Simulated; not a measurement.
# Yb2Au2, a composed functional: a self-consistent calculation at fixed positions

Program: an electronic-structure code (development build), plane waves with its own PAW datasets. The cell is strained, with displaced atoms. It was generated, and needn't be a real material.

## Input

Lengths are in Å, energies in eV and positions fractional. Keys for the starting density, mixing and convergence are left out.

```yaml
crystal:
  lattice:
    - [3.649102, -0.003839, -3.650506]
    - [0.001166, 3.639599, 0.005005]
    - [3.642706, 0.006172, 3.644111]
  atoms:
    - { symbol: Yb, position: [0.025482, 0.466012, 0.479427] }
    - { symbol: Yb, position: [0.482325, 0.511503, 0.002498] }
    - { symbol: Au, position: [0.060586, 0.978339, 0.015959] }
    - { symbol: Au, position: [0.471081, 0.045147, 0.502064] }
kpoints:
  mp_grid: { grid: [4, 5, 4], shift: [0.5, 0.5, 0.0] }
magnetization:
  spin_polarized: false
scf:
  occupations: { method: fermi_dirac }
  lower_state_search: standard
hamiltonian:
  pseudopotentials: { kind: paw }
  xc: { exchange: r2scan, correlation: pbe }
basis:
  ecutwfc: 500
```

## Result

- Free energy: -53933.3735 eV per cell, -13483.3434 eV per atom (its zero depends on the PAW datasets)
- Energy extrapolated to zero smearing: -53933.2610 eV per cell
- Valence electrons: 86
- k-points at the start of the run: 40
- Spin: not polarised

Electrons near each atom are the smooth valence density's integral over a sphere (radii in Å: Yb 1.40, Au 1.40). The spheres may overlap, only waves up to 11 Å⁻¹ are summed, and the values aren't ionic charges.

| Atom | Electrons |
|---|---|
| Yb 1 | 22.04 |
| Yb 2 | 22.05 |
| Au 3 | 17.91 |
| Au 4 | 17.90 |

Long-wave Fourier components of the smooth valence density, as the integral over the cell of the density times exp(-iG·r), in electrons:

| h k l | d, Å | Re | Im |
|---|---|---|---|
| 1 0 0 | 5.162 | -1.03 | -14.5 |
| 0 0 1 | 5.152 | 0.09 | -4.39 |
| 1 0 -1 | 3.647 | -8.95 | 1.76 |
| 1 0 1 | 3.646 | -10.7 | -5.22 |
| 0 1 0 | 3.640 | -9.29 | -4.53 |
| 1 -1 0 | 2.977 | 0.58 | -2.06 |
| 0 1 1 | 2.976 | -0.38 | 10.8 |
| 1 1 0 | 2.972 | -0.27 | -1.83 |
| 0 1 -1 | 2.969 | 0.07 | 8.19 |
| 2 0 0 | 2.581 | 45.4 | -4.78 |
| 1 -1 -1 | 2.580 | 45.8 | -3.66 |
| 1 1 1 | 2.577 | 49.0 | -1.51 |
| 0 0 2 | 2.576 | 49.2 | 1.07 |
| 1 -1 1 | 2.575 | 46.3 | -2.53 |

This state isn't known to be the ground state.
